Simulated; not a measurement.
# Be2Si, a composed functional: a self-consistent calculation at fixed positions

Program: an electronic-structure code (development build), plane waves with its own PAW datasets. The cell is a known structure type with other elements put in, at an estimated volume, with no exact symmetry. It was generated, and needn't be a real material.

## Input

Lengths are in Å, energies in eV and positions fractional. Keys for the starting density, mixing and convergence are left out.

```yaml
crystal:
  lattice:
    - [-0.01330524, 2.68969532, 2.67923535]
    - [2.63874348, -0.01655174, 2.68248185]
    - [2.6181803, 2.67237964, 0.00401143]
  atoms:
    - { symbol: Be, position: [0.25291, 0.24629, 0.251638] }
    - { symbol: Be, position: [0.738899, 0.747514, 0.771083] }
    - { symbol: Si, position: [0.004696, 2.3e-05, 0.00317] }
kpoints:
  mp_grid: { grid: [6, 6, 6], shift: [0.0, 0.0, 0.5] }
magnetization:
  spin_polarized: false
scf:
  occupations: { method: fermi_dirac }
  lower_state_search: "off"
hamiltonian:
  pseudopotentials: { kind: paw }
  xc: { exchange: { slater: 0.89, pbe: 0.11 }, correlation: pbe }
basis:
  ecutwfc: 420
```

## Result

- Free energy: -770.2674 eV per cell, -256.7558 eV per atom (its zero depends on the PAW datasets)
- Energy extrapolated to zero smearing: -770.2579 eV per cell
- Valence electrons: 8
- k-points at the start of the run: 108
- Spin: not polarised

Electrons near each atom are the smooth valence density's integral over a sphere (radii in Å: Be 1.31, Si 1.40). The spheres may overlap, only waves up to 11 Å⁻¹ are summed, and the values aren't ionic charges.

| Atom | Electrons |
|---|---|
| Be 1 | 1.97 |
| Be 2 | 1.96 |
| Si 3 | 3.65 |

Long-wave Fourier components of the smooth valence density, as its integral over the cell times exp(-iG·r), in electrons:

| h k l | d, Å | Re | Im |
|---|---|---|---|
| 0 1 0 | 3.096 | 1.18 | 0.00 |
| 1 0 0 | 3.091 | 1.11 | -0.04 |
| 1 1 1 | 3.070 | 1.11 | -0.06 |
| 0 0 1 | 3.064 | 1.21 | -0.02 |
| 1 0 1 | 2.689 | 0.02 | -0.01 |
| 1 1 0 | 2.679 | 0.02 | -0.07 |
| 0 1 1 | 2.635 | 0.03 | 0.03 |
| 2 1 1 | 1.898 | -0.09 | 0.01 |
| 0 1 -1 | 1.898 | -0.06 | 0.00 |
| 1 -1 0 | 1.894 | -0.09 | 0.00 |
| 1 2 1 | 1.881 | -0.11 | 0.01 |
| 1 0 -1 | 1.876 | -0.10 | 0.00 |
| 1 1 2 | 1.870 | -0.11 | 0.01 |
| 1 -1 1 | 1.624 | -0.23 | 0.01 |

This state isn't known to be the ground state.
